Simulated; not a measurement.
# Si2Cl6, PBE0: a self-consistent calculation at fixed positions

Program: an electronic-structure code (development build), plane waves with its own PAW datasets. The cell is a known structure type with other elements put in, at an estimated volume. It was generated, and needn't be a real material.

## Input

Lengths are in Å, energies in eV and positions fractional. Keys for the starting density, mixing and convergence are left out.

```yaml
crystal:
  lattice:
    - [3.104997, 5.378012, 0.0]
    - [-3.104997, 5.378012, 0.0]
    - [0.0, -3.585341, 5.78382]
  atoms:
    - { symbol: Si, position: [0.182, 0.182, 0.546] }
    - { symbol: Si, position: [0.818, 0.818, 0.454] }
    - { symbol: Cl, position: [0.422, 0.0785, 0.2415] }
    - { symbol: Cl, position: [0.741, 0.422, 0.2415] }
    - { symbol: Cl, position: [0.0785, 0.741, 0.2415] }
    - { symbol: Cl, position: [0.578, 0.9215, 0.7585] }
    - { symbol: Cl, position: [0.259, 0.578, 0.7585] }
    - { symbol: Cl, position: [0.9215, 0.259, 0.7585] }
kpoints:
  mp_grid: { grid: [2, 2, 2], shift: [0, 0, 0] }
magnetization:
  spin_polarized: false
scf:
  occupations: { method: cold, width: 0.0271 }
hamiltonian:
  pseudopotentials: { kind: paw }
  xc: pbe0
basis:
  ecutwfc: 420
```

## Result

The hybrid ran on the mesh above. Its free energy and density were then corrected to a 4×4×3 mesh, by adding the change that a PBE run showed between the two meshes.

- Free energy: -7758.5767 eV per cell, -969.8221 eV per atom (its zero depends on the PAW datasets)
- Valence electrons: 50
- k-points at the start of the run: 4
- Spin: not polarised

Electrons near each atom are the smooth valence density's integral over a sphere (radii in Å: Si 1.40, Cl 1.28). The spheres may overlap, only waves up to 11 Å⁻¹ are summed, and the values aren't ionic charges.

| Atom | Electrons |
|---|---|
| Si 1 | 2.84 |
| Si 2 | 2.84 |
| Cl 3 | 6.14 |
| Cl 4 | 6.14 |
| Cl 5 | 6.14 |
| Cl 6 | 6.14 |
| Cl 7 | 6.14 |
| Cl 8 | 6.14 |

Long-wave Fourier components of the smooth valence density, as its integral over the cell times exp(-iG·r), in electrons:

| h k l | d, Å | Re | Im |
|---|---|---|---|
| 0 0 1 | 5.784 | -3.12 | 0.00 |
| 0 1 0 | 5.137 | 1.24 | 0.00 |
| 1 0 0 | 5.137 | 1.24 | 0.00 |
| 1 1 -1 | 5.137 | 1.24 | 0.00 |
| 1 1 0 | 4.571 | -3.17 | 0.00 |
| 0 1 -1 | 4.571 | -3.17 | 0.00 |
| 1 0 -1 | 4.571 | -3.17 | 0.00 |
| 0 1 1 | 3.376 | 0.18 | 0.00 |
| 1 0 1 | 3.376 | 0.18 | 0.00 |
| 1 1 -2 | 3.376 | 0.18 | 0.00 |
| 1 2 -1 | 3.105 | -8.93 | 0.00 |
| 1 -1 0 | 3.105 | -8.93 | 0.00 |
| 2 1 -1 | 3.105 | -8.92 | 0.00 |
| 1 1 1 | 2.916 | 1.57 | 0.00 |

This state isn't known to be the ground state.
